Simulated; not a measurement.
# Rh2TbGe2, a composed functional: a self-consistent calculation at fixed positions

Program: an electronic-structure code (development build), plane waves with its own PAW datasets. The cell is strained, with displaced atoms. It was generated, and needn't be a real material.

## Input

Lengths are in Å, energies in eV and positions fractional. Keys for the starting density, mixing and convergence are left out.

```yaml
crystal:
  lattice:
    - [0.000636, 4.245483, -0.000972]
    - [4.233158, 0.000636, 0.006691]
    - [2.108521, 2.124276, -5.329686]
  atoms:
    - { symbol: Rh, position: [0.754666, 0.26427, 0.480759] }
    - { symbol: Rh, position: [0.238207, 0.736647, 0.508493] }
    - { symbol: Tb, position: [0.001729, 0.999481, 0.986511] }
    - { symbol: Ge, position: [0.380479, 0.384458, 0.240644] }
    - { symbol: Ge, position: [0.626373, 0.618269, 0.771812] }
kpoints:
  mp_grid: { grid: [5, 5, 4], shift: [0.0, 0.0, 0.0] }
magnetization:
  spin_polarized: false
scf:
  occupations: { method: cold, width: 0.0573 }
  lower_state_search: "off"
hamiltonian:
  pseudopotentials: { kind: paw }
  xc: { exchange: { pbe: 0.27, rpbe: 0.73 }, correlation: lda }
basis:
  ecutwfc: 420
```

## Result

- Free energy: -31612.6968 eV per cell, -6322.5394 eV per atom (its zero depends on the PAW datasets)
- Energy extrapolated to zero smearing: -31612.6953 eV per cell
- Valence electrons: 81
- k-points at the start of the run: 51
- Spin: not polarised

Electrons near each atom are the smooth valence density's integral over a sphere (radii in Å: Rh 1.40, Tb 1.40, Ge 1.40). The spheres may overlap, only waves up to 11 Å⁻¹ are summed, and the values aren't ionic charges.

| Atom | Electrons |
|---|---|
| Rh 1 | 16.31 |
| Rh 2 | 16.32 |
| Tb 3 | 16.79 |
| Ge 4 | 13.29 |
| Ge 5 | 13.21 |

Long-wave Fourier components of the smooth valence density, as the integral over the cell of the density times exp(-iG·r), in electrons:

| h k l | d, Å | Re | Im |
|---|---|---|---|
| 0 0 1 | 5.332 | -11.0 | 0.26 |
| 1 0 1 | 3.945 | -2.15 | 2.10 |
| 1 0 0 | 3.944 | -0.64 | 0.23 |
| 0 1 0 | 3.939 | -4.83 | 0.20 |
| 0 1 1 | 3.930 | -2.57 | 2.00 |
| 1 1 1 | 2.998 | 9.47 | -1.60 |
| 1 -1 0 | 2.997 | 9.51 | -0.96 |
| 0 1 -1 | 2.727 | 25.1 | -0.67 |
| 1 0 2 | 2.726 | 18.5 | 0.46 |
| 1 0 -1 | 2.725 | 19.4 | -0.79 |
| 0 1 2 | 2.718 | 23.2 | 1.03 |
| 0 0 2 | 2.666 | 11.5 | 4.47 |
| 1 -1 1 | 2.616 | 31.5 | 1.72 |
| 1 1 0 | 2.615 | 30.3 | 0.27 |

This state isn't known to be the ground state. Spin polarisation was switched off, and a magnetic state may lie much lower.
